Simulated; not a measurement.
# YZn5, a composed functional: a self-consistent calculation at fixed positions

Program: an electronic-structure code (development build), plane waves with its own PAW datasets. The cell is a known structure type with other elements put in, then strained and with its atoms displaced. It was generated, and needn't be a real material.

## Input

Lengths are in Å, energies in eV and positions fractional. Keys for the starting density, mixing and convergence are left out.

```yaml
crystal:
  lattice:
    - [2.61612, 4.660908, -0.01392]
    - [-2.761966, 4.745112, -0.06108]
    - [0.036631, -0.033633, 4.160717]
  atoms:
    - { symbol: "Y", position: [0.019007, 0.996932, 0.999414] }
    - { symbol: Zn, position: [0.292117, 0.353207, 0.020793] }
    - { symbol: Zn, position: [0.710373, 0.596193, 0.008725] }
    - { symbol: Zn, position: [0.51379, 0.510914, 0.515889] }
    - { symbol: Zn, position: [0.464924, 0.979854, 0.478448] }
    - { symbol: Zn, position: [0.968867, 0.517095, 0.472296] }
kpoints:
  mp_grid: { grid: [4, 4, 4], shift: [0.5, 0.5, 0.5] }
magnetization:
  spin_polarized: false
scf:
  occupations: { method: methfessel_paxton, width: 0.0139 }
  lower_state_search: "off"
hamiltonian:
  pseudopotentials: { kind: paw }
  xc: { exchange: r2scan, correlation: pbe }
basis:
  ecutwfc: 500
```

## Result

- Free energy: -20485.7267 eV per cell, -3414.2878 eV per atom (its zero depends on the PAW datasets)
- Energy extrapolated to zero smearing: -20485.7267 eV per cell
- Valence electrons: 71
- k-points at the start of the run: 32
- Spin: not polarised

Electrons near each atom are the smooth valence density's integral over a sphere (radii in Å: Y 1.40, Zn 1.40). The spheres may overlap, only waves up to 11 Å⁻¹ are summed, and the values aren't ionic charges.

| Atom | Electrons |
|---|---|
| Y 1 | 8.74 |
| Zn 2 | 11.39 |
| Zn 3 | 11.59 |
| Zn 4 | 11.44 |
| Zn 5 | 11.36 |
| Zn 6 | 11.57 |

Long-wave Fourier components of the smooth valence density, as its integral over the cell times exp(-iG·r), in electrons:

| h k l | d, Å | Re | Im |
|---|---|---|---|
| 0 1 0 | 4.730 | -17.1 | 0.90 |
| 1 1 0 | 4.701 | -11.8 | -8.26 |
| 1 0 0 | 4.606 | -7.66 | -0.27 |
| 0 0 1 | 4.160 | -2.61 | -3.85 |
| 0 1 -1 | 3.160 | 2.09 | -5.04 |
| 1 1 -1 | 3.140 | 5.13 | -1.22 |
| 1 0 1 | 3.098 | 8.83 | -1.86 |
| 1 1 1 | 3.091 | 5.12 | 7.43 |
| 0 1 1 | 3.089 | 1.21 | -3.86 |
| 1 0 -1 | 3.076 | 10.1 | -0.31 |
| 1 2 0 | 2.745 | 12.2 | 2.28 |
| 1 -1 0 | 2.688 | 10.1 | -6.16 |
| 2 1 0 | 2.672 | 10.8 | 5.12 |
| 0 2 0 | 2.365 | 25.6 | -0.34 |

This state isn't known to be the ground state.
